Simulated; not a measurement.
# Si4Ce2Mn2, a composed functional: a self-consistent calculation at fixed positions

Program: an electronic-structure code (development build), plane waves with its own PAW datasets. The cell is strained, with displaced atoms. It was generated, and needn't be a real material.

## Input

Lengths are in Å, energies in eV and positions fractional. Keys for the starting density, mixing and convergence are left out.

```yaml
crystal:
  lattice:
    - [4.192215, -0.000644, 0.00407]
    - [2.097481, -8.925315, 0.033965]
    - [-0.003993, 0.014703, -4.119766]
  atoms:
    - { symbol: Si, position: [0.453779, 0.063658, 0.718358] }
    - { symbol: Si, position: [0.550114, 0.926958, 0.233095] }
    - { symbol: Ce, position: [0.082794, 0.803587, 0.763732] }
    - { symbol: Ce, position: [0.899092, 0.201913, 0.238239] }
    - { symbol: Si, position: [0.317054, 0.350849, 0.752472] }
    - { symbol: Si, position: [0.686625, 0.645076, 0.252035] }
    - { symbol: Mn, position: [0.73011, 0.500774, 0.750118] }
    - { symbol: Mn, position: [0.228948, 0.502479, 0.261415] }
kpoints:
  mp_grid: { grid: [5, 2, 5], shift: [0.0, 0.0, 0.5] }
magnetization:
  spin_polarized: false
scf:
  occupations: { method: fermi_dirac, width: 0.136 }
  lower_state_search: "off"
hamiltonian:
  pseudopotentials: { kind: paw }
  xc:
    exchange: { pbe: { weight: 1.0, kappa: 1.273, mu: 0.2699 } }
    correlation: pbesol
basis:
  ecutwfc: 420
```

## Result

- Free energy: -23746.6893 eV per cell, -2968.3362 eV per atom (its zero depends on the PAW datasets)
- Energy extrapolated to zero smearing: -23746.1582 eV per cell
- Valence electrons: 70
- k-points at the start of the run: 26
- Spin: not polarised

Electrons near each atom are the smooth valence density's integral over a sphere (radii in Å: Si 1.40, Ce 1.40, Mn 1.40). The spheres may overlap, only waves up to 11 Å⁻¹ are summed, and the values aren't ionic charges.

| Atom | Electrons |
|---|---|
| Si 1 | 3.50 |
| Si 2 | 3.53 |
| Ce 3 | 9.33 |
| Ce 4 | 9.31 |
| Si 5 | 3.52 |
| Si 6 | 3.58 |
| Mn 7 | 14.55 |
| Mn 8 | 14.56 |

Long-wave Fourier components of the smooth valence density, as its integral over the cell times exp(-iG·r), in electrons:

| h k l | d, Å | Re | Im |
|---|---|---|---|
| 0 1 0 | 8.925 | -19.9 | 0.32 |
| 0 2 0 | 4.462 | 14.9 | 0.06 |
| 0 0 1 | 4.120 | 0.07 | 0.00 |
| 1 1 0 | 4.081 | 4.76 | 0.37 |
| 1 0 0 | 4.081 | 6.16 | 0.75 |
| 0 1 -1 | 3.751 | 8.39 | 0.02 |
| 0 1 1 | 3.730 | -6.37 | 0.49 |
| 1 2 0 | 3.428 | -3.58 | -0.18 |
| 1 -1 0 | 3.426 | -2.29 | -0.22 |
| 0 2 -1 | 3.038 | 4.77 | 0.13 |
| 0 2 1 | 3.016 | -7.57 | 0.65 |
| 0 3 0 | 2.975 | -25.4 | 1.17 |
| 1 1 -1 | 2.905 | -12.3 | -2.93 |
| 1 0 -1 | 2.900 | 13.8 | 3.20 |

This state isn't known to be the ground state.
